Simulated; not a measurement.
# Si6V10, r2SCAN +U: a self-consistent calculation at fixed positions

Program: an electronic-structure code (development build), plane waves with its own PAW datasets. The cell matches entry 1540892 of the Crystallography Open Database, at 0.978 times its volume per atom.

## Input

Lengths are in Å, energies in eV and positions fractional. Keys for the starting density, mixing and convergence are left out.

```yaml
crystal:
  lattice:
    - [3.540501, 6.132326, 0.0]
    - [-3.540501, 6.132326, 0.0]
    - [0.0, 0.0, 4.805355]
  atoms:
    - { symbol: Si, position: [0.61, 0.39, 0.25] }
    - { symbol: Si, position: [0.61, 0.0, 0.75] }
    - { symbol: Si, position: [0.0, 0.61, 0.25] }
    - { symbol: Si, position: [0.39, 0.61, 0.75] }
    - { symbol: Si, position: [0.39, 0.0, 0.25] }
    - { symbol: Si, position: [0.0, 0.39, 0.75] }
    - { symbol: V, position: [0.25, 0.75, 0.25] }
    - { symbol: V, position: [0.25, 0.0, 0.75] }
    - { symbol: V, position: [0.0, 0.25, 0.25] }
    - { symbol: V, position: [0.75, 0.25, 0.75] }
    - { symbol: V, position: [0.75, 0.0, 0.25] }
    - { symbol: V, position: [0.0, 0.75, 0.75] }
    - { symbol: V, position: [0.3333, 0.3334, 0.0] }
    - { symbol: V, position: [0.6666, 0.6667, 0.5] }
    - { symbol: V, position: [0.6667, 0.6666, 0.0] }
    - { symbol: V, position: [0.3334, 0.3333, 0.5] }
kpoints:
  mp_grid: { grid: [3, 3, 4], shift: [0.0, 0.0, 0.5] }
magnetization:
  spin_polarized: false
scf:
  occupations: { method: gaussian, width: 0.2287 }
  lower_state_search: "off"
hamiltonian:
  pseudopotentials: { kind: paw }
  xc: r2scan
  hubbard:
    projectors: all-electron-ortho-atomic
    sites: [{ species: V, l: d, u_eff: 3.18 }]
basis:
  ecutwfc: 500
```

## Result

- Free energy: -32976.7335 eV per cell, -2061.0458 eV per atom (its zero depends on the PAW datasets)
- Energy extrapolated to zero smearing: -32976.6027 eV per cell
- Valence electrons: 154
- k-points at the start of the run: 12
- Spin: not polarised

Electrons near each atom are the smooth valence density's integral over a sphere (radii in Å: Si 1.40, V 1.40). The spheres may overlap, only waves up to 11 Å⁻¹ are summed, and the values aren't ionic charges.

| Atom | Electrons |
|---|---|
| Si 1 | 4.03 |
| Si 2 | 4.03 |
| Si 3 | 4.03 |
| Si 4 | 4.03 |
| Si 5 | 4.03 |
| Si 6 | 4.03 |
| V 7 | 12.34 |
| V 8 | 12.34 |
| V 9 | 12.34 |
| V 10 | 12.34 |
| V 11 | 12.34 |
| V 12 | 12.34 |
| V 13 | 12.81 |
| V 14 | 12.81 |
| V 15 | 12.81 |
| V 16 | 12.81 |

Eigenvalues of the Hubbard occupation matrices (for one spin):

- V 7 3d: 0.26 0.33 0.45 0.47 0.48
- V 8 3d: 0.26 0.33 0.45 0.47 0.48
- V 9 3d: 0.26 0.33 0.45 0.47 0.48
- V 10 3d: 0.26 0.33 0.45 0.47 0.48
- V 11 3d: 0.26 0.33 0.45 0.47 0.48
- V 12 3d: 0.26 0.33 0.45 0.47 0.48
- V 13 3d: 0.31 0.31 0.42 0.42 0.57
- V 14 3d: 0.31 0.31 0.42 0.42 0.57
- V 15 3d: 0.31 0.31 0.42 0.42 0.57
- V 16 3d: 0.31 0.31 0.42 0.42 0.57

Long-wave Fourier components of the smooth valence density, as its integral over the cell times exp(-iG·r), in electrons:

| h k l | d, Å | Re | Im |
|---|---|---|---|
| 0 1 0 | 6.132 | -3.27 | 0.00 |
| 1 0 0 | 6.132 | -3.27 | 0.00 |
| 1 1 0 | 6.132 | -3.26 | 0.00 |
| 1 -1 0 | 3.541 | 14.3 | 0.00 |
| 1 2 0 | 3.541 | 14.3 | 0.00 |
| 2 1 0 | 3.541 | 14.3 | 0.00 |
| 0 2 0 | 3.066 | -30.8 | 0.00 |
| 2 0 0 | 3.066 | -30.8 | 0.00 |
| 2 2 0 | 3.066 | -30.9 | 0.00 |
| 1 -1 1 | 2.850 | 27.7 | 0.00 |
| 1 -1 -1 | 2.850 | -27.7 | 0.00 |
| 1 2 1 | 2.850 | 27.7 | 0.00 |
| 1 2 -1 | 2.850 | -27.7 | 0.00 |
| 2 1 1 | 2.850 | -27.7 | 0.00 |

This state isn't known to be the ground state.
